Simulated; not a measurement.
# P2Si2Tm, RPBE: a self-consistent calculation at fixed positions

Program: an electronic-structure code (development build), plane waves with its own PAW datasets. The system is an isolated atom, molecule or cluster in a periodic box.

## Input

Lengths are in Å, energies in eV and positions fractional. Keys for the starting density, mixing and convergence are left out.

```yaml
crystal:
  lattice:
    - [14.072443, 0.0, 0.0]
    - [0.0, 14.214538, 0.0]
    - [0.0, 0.0, 13.650553]
  atoms:
    - { symbol: P, position: [0.466397605, 0.508721667, 0.53759473] }
    - { symbol: Si, position: [0.398225078, 0.638309838, 0.623366283] }
    - { symbol: Tm, position: [0.587311024, 0.390942141, 0.376633717], spin: 2 }
    - { symbol: Si, position: [0.634657711, 0.522753468, 0.561825529] }
    - { symbol: P, position: [0.365342289, 0.361690162, 0.427278868] }
kpoints:
  mp_grid: { grid: [1, 1, 1], shift: [0.0, 0.0, 0.0] }
magnetization:
  spin_polarized: true
scf:
  occupations: { method: fermi_dirac }
hamiltonian:
  pseudopotentials: { kind: paw }
  xc: rpbe
total_charge: 1
basis:
  ecutwfc: 420
```

## Result

- Free energy: -15708.0443 eV per cell, -3141.6089 eV per atom (its zero depends on the PAW datasets)
- Energy extrapolated to zero smearing: -15707.9027 eV per cell
- Valence electrons: 40
- k-points at the start of the run: 1
- Spin: collinear
- Total spin moment of the cell: about 0.0 μB

Electrons near each atom are the smooth valence density's integral over a sphere (radii in Å: P 1.39, Si 1.40, Tm 1.40). The spheres may overlap, only waves up to 11 Å⁻¹ are summed, and the values aren't ionic charges. The spin moments are the program's own, from other spheres that don't overlap.

| Atom | Electrons | Spin moment, μB |
|---|---|---|
| P 1 | 4.27 | 0.06 |
| Si 2 | 2.64 | -0.10 |
| Tm 3 | 20.69 | 1.18 |
| Si 4 | 2.77 | 0.07 |
| P 5 | 3.81 | -0.82 |

Long-wave Fourier components of the smooth valence density, as its integral over the cell times exp(-iG·r), in electrons:

| h k l | d, Å | Re | Im |
|---|---|---|---|
| 0 1 0 | 14.214 | -30.8 | -14.0 |
| 1 0 0 | 14.072 | -31.9 | 7.35 |
| 0 0 1 | 13.651 | -30.6 | -12.3 |
| 1 1 0 | 10.001 | 30.2 | 4.56 |
| 1 -1 0 | 10.001 | 19.2 | -18.0 |
| 0 1 1 | 9.846 | 10.9 | 19.4 |
| 0 1 -1 | 9.846 | 36.7 | 1.32 |
| 1 0 1 | 9.798 | 31.0 | 5.35 |
| 1 0 -1 | 9.798 | 17.5 | -15.3 |
| 1 1 1 | 8.067 | -17.1 | -14.0 |
| 1 1 -1 | 8.067 | -27.7 | 6.88 |
| 1 -1 1 | 8.067 | -31.1 | 8.20 |
| 1 -1 -1 | 8.067 | -0.18 | 17.7 |
| 0 2 0 | 7.107 | 10.2 | 20.2 |

This state isn't known to be the ground state.
